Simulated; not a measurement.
# Fe2C2O6, r2SCAN: a self-consistent calculation at fixed positions

Program: an electronic-structure code (development build), plane waves with its own PAW datasets. The cell matches entry 9000098 of the Crystallography Open Database, at 1.013 times its volume per atom.

## Input

Lengths are in Å, energies in eV and positions fractional. Keys for the starting density, mixing and convergence are left out.

```yaml
crystal:
  lattice:
    - [2.35436162, 1.35929021, 5.14621361]
    - [-2.35436162, 1.35929021, 5.14621361]
    - [0.0, -2.71858041, 5.14621361]
  atoms:
    - { symbol: Fe, position: [0.0, 0.0, 0.0] }
    - { symbol: Fe, position: [0.5, 0.5, 0.5] }
    - { symbol: C, position: [0.25, 0.25, 0.25] }
    - { symbol: C, position: [0.75, 0.75, 0.75] }
    - { symbol: O, position: [0.5243, 0.9757, 0.25] }
    - { symbol: O, position: [0.25, 0.5243, 0.9757] }
    - { symbol: O, position: [0.9757, 0.25, 0.5243] }
    - { symbol: O, position: [0.4757, 0.0243, 0.75] }
    - { symbol: O, position: [0.75, 0.4757, 0.0243] }
    - { symbol: O, position: [0.0243, 0.75, 0.4757] }
kpoints:
  mp_grid: { grid: [5, 5, 5], shift: [0.5, 0.5, 0.5] }
magnetization:
  spin_polarized: false
scf:
  occupations: { method: gaussian, width: 0.0334 }
  lower_state_search: "off"
hamiltonian:
  pseudopotentials: { kind: paw }
  xc: r2scan
basis:
  ecutwfc: 500
```

## Result

- Free energy: -12882.0472 eV per cell, -1288.2047 eV per atom (its zero depends on the PAW datasets)
- Energy extrapolated to zero smearing: -12882.0472 eV per cell
- Valence electrons: 76
- k-points at the start of the run: 19
- Spin: not polarised

Electrons near each atom are the smooth valence density's integral over a sphere (radii in Å: Fe 1.40, C 1.06, O 0.95). The spheres may overlap, only waves up to 11 Å⁻¹ are summed, and the values aren't ionic charges.

| Atom | Electrons |
|---|---|
| Fe 1 | 15.35 |
| Fe 2 | 15.35 |
| C 3 | 5.87 |
| C 4 | 5.87 |
| O 5 | 5.96 |
| O 6 | 5.96 |
| O 7 | 5.96 |
| O 8 | 5.96 |
| O 9 | 5.96 |
| O 10 | 5.96 |

Long-wave Fourier components of the smooth valence density, as its integral over the cell times exp(-iG·r), in electrons:

| h k l | d, Å | Re | Im |
|---|---|---|---|
| 0 1 1 | 3.606 | 13.2 | 0.00 |
| 1 0 1 | 3.606 | 13.2 | 0.00 |
| 1 1 0 | 3.606 | 13.2 | 0.00 |
| 1 1 2 | 2.803 | 31.4 | 0.00 |
| 1 2 1 | 2.803 | 31.4 | 0.00 |
| 2 1 1 | 2.803 | 31.4 | 0.00 |
| 2 2 2 | 2.573 | -6.46 | 0.00 |
| 1 -1 0 | 2.354 | 13.0 | 0.00 |
| 0 1 -1 | 2.354 | 13.0 | 0.00 |
| 1 0 -1 | 2.354 | 13.0 | 0.00 |
| 0 1 2 | 2.141 | -15.0 | 0.00 |
| 0 2 1 | 2.141 | 15.0 | 0.00 |
| 1 0 2 | 2.141 | 15.0 | 0.00 |
| 1 2 0 | 2.141 | -15.0 | 0.00 |

This state isn't known to be the ground state.
